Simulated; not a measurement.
# Sr2GaTaO6, r2SCAN: a self-consistent calculation at fixed positions

Program: an electronic-structure code (development build), plane waves with its own PAW datasets. The cell is a slab in vacuum. It was generated, and needn't be a real material.

## Input

Lengths are in Å, energies in eV and positions fractional. Keys for the starting density, mixing and convergence are left out.

```yaml
crystal:
  lattice:
    - [5.606221, 0.0, 0.0]
    - [-0.230687, -5.589259, 0.0]
    - [0.0, 0.0, 19.09382365]
  atoms:
    - { symbol: Sr, position: [0.342679, 0.887383, 0.44616037] }
    - { symbol: Sr, position: [0.861537, 0.379157, 0.45560637] }
    - { symbol: Ga, position: [0.370355, 0.368685, 0.55340141] }
    - { symbol: Ta, position: [0.850472, 0.865095, 0.55446004] }
    - { symbol: O, position: [0.364164, 0.364953, 0.44517013] }
    - { symbol: O, position: [0.85709, 0.882932, 0.45141057] }
    - { symbol: O, position: [0.629701, 0.62909, 0.55291113] }
    - { symbol: O, position: [0.116214, 0.631963, 0.55175021] }
    - { symbol: O, position: [0.072155, 0.137475, 0.55482987] }
    - { symbol: O, position: [0.58521, 0.101505, 0.54496623] }
kpoints:
  mp_grid: { grid: [3, 3, 1], shift: [0.0, 0.0, 0.0] }
magnetization:
  spin_polarized: false
scf:
  occupations: { method: fermi_dirac }
  lower_state_search: "off"
hamiltonian:
  pseudopotentials: { kind: paw }
  xc: r2scan
efield:
  axis: 3
  dipole_correction: true
basis:
  ecutwfc: 500
```

## Result

- Free energy: -24264.7682 eV per cell, -2426.4768 eV per atom (its zero depends on the PAW datasets)
- Energy extrapolated to zero smearing: -24264.7682 eV per cell
- Valence electrons: 82
- k-points at the start of the run: 5
- Spin: not polarised

Electrons near each atom are the smooth valence density's integral over a sphere (radii in Å: Sr 1.40, Ga 1.40, Ta 1.40, O 0.95). The spheres may overlap, only waves up to 11 Å⁻¹ are summed, and the values aren't ionic charges.

| Atom | Electrons |
|---|---|
| Sr 1 | 7.97 |
| Sr 2 | 7.99 |
| Ga 3 | 12.24 |
| Ta 4 | 12.08 |
| O 5 | 5.60 |
| O 6 | 5.69 |
| O 7 | 5.87 |
| O 8 | 5.70 |
| O 9 | 5.74 |
| O 10 | 5.73 |

Long-wave Fourier components of the smooth valence density, as its integral over the cell times exp(-iG·r), in electrons:

| h k l | d, Å | Re | Im |
|---|---|---|---|
| 0 0 1 | 19.094 | -76.8 | 6.39 |
| 0 0 2 | 9.547 | 62.1 | -11.8 |
| 0 0 3 | 6.365 | -41.3 | 15.4 |
| 1 0 0 | 5.601 | -0.71 | 0.18 |
| 0 1 0 | 5.589 | 0.18 | -1.02 |
| 1 0 1 | 5.375 | -0.02 | -0.13 |
| 1 0 -1 | 5.375 | 1.37 | -0.52 |
| 0 1 1 | 5.364 | -0.33 | 0.45 |
| 0 1 -1 | 5.364 | 0.06 | 1.65 |
| 1 0 2 | 4.831 | 0.55 | 0.60 |
| 1 0 -2 | 4.831 | -1.63 | 0.86 |
| 0 1 2 | 4.823 | 0.30 | 0.03 |
| 0 1 -2 | 4.823 | -0.24 | -2.28 |
| 0 0 4 | 4.774 | 18.2 | -16.9 |

This state isn't known to be the ground state.
